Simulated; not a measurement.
# B4O2, r2SCAN: a self-consistent calculation at fixed positions

Program: an electronic-structure code (development build), plane waves with its own PAW datasets. The cell is strained, with displaced atoms. It was generated, and needn't be a real material.

## Input

Lengths are in Å, energies in eV and positions fractional. Keys for the starting density, mixing and convergence are left out.

```yaml
crystal:
  lattice:
    - [2.863296, -0.016061, -0.034338]
    - [-1.445557, 2.413775, 0.005038]
    - [-0.084108, -0.034311, 6.861391]
  atoms:
    - { symbol: B, position: [0.01096, 0.048943, 0.367035] }
    - { symbol: B, position: [0.012073, 0.96732, 0.630076] }
    - { symbol: B, position: [0.628301, 0.309351, 0.038889] }
    - { symbol: B, position: [0.365648, 0.738283, 0.949127] }
    - { symbol: O, position: [0.631791, 0.322334, 0.292809] }
    - { symbol: O, position: [0.314247, 0.680266, 0.681153] }
kpoints:
  mp_grid: { grid: [7, 7, 3], shift: [0.0, 0.0, 0.5] }
magnetization:
  spin_polarized: false
scf:
  occupations: { method: fermi_dirac }
  lower_state_search: "off"
hamiltonian:
  pseudopotentials: { kind: paw }
  xc: r2scan
basis:
  ecutwfc: 500
```

## Result

- Free energy: -1758.1724 eV per cell, -293.0287 eV per atom (its zero depends on the PAW datasets)
- Energy extrapolated to zero smearing: -1758.1461 eV per cell
- Valence electrons: 24
- k-points at the start of the run: 74
- Spin: not polarised

Electrons near each atom are the smooth valence density's integral over a sphere (radii in Å: B 1.15, O 0.95). The spheres may overlap, only waves up to 11 Å⁻¹ are summed, and the values aren't ionic charges.

| Atom | Electrons |
|---|---|
| B 1 | 3.07 |
| B 2 | 3.33 |
| B 3 | 3.33 |
| B 4 | 3.24 |
| O 5 | 5.78 |
| O 6 | 5.83 |

Long-wave Fourier components of the smooth valence density, as its integral over the cell times exp(-iG·r), in electrons:

| h k l | d, Å | Re | Im |
|---|---|---|---|
| 0 0 1 | 6.860 | -2.19 | -0.14 |
| 0 0 2 | 3.430 | -3.84 | -0.93 |
| 1 -1 0 | 2.473 | -3.25 | -0.92 |
| 1 0 0 | 2.448 | -3.60 | -0.82 |
| 0 1 0 | 2.405 | -1.84 | 0.01 |
| 1 -1 -1 | 2.338 | 5.05 | 0.64 |
| 1 0 -1 | 2.325 | -6.83 | -0.28 |
| 1 -1 1 | 2.314 | -6.26 | -1.38 |
| 0 0 3 | 2.287 | 8.00 | 1.64 |
| 1 0 1 | 2.287 | 4.72 | 1.74 |
| 0 1 -1 | 2.277 | 6.18 | -0.62 |
| 0 1 1 | 2.263 | -6.63 | -0.27 |
| 1 -1 -2 | 2.021 | -0.79 | -0.07 |
| 1 0 -2 | 2.017 | 5.12 | 0.12 |

This state isn't known to be the ground state.
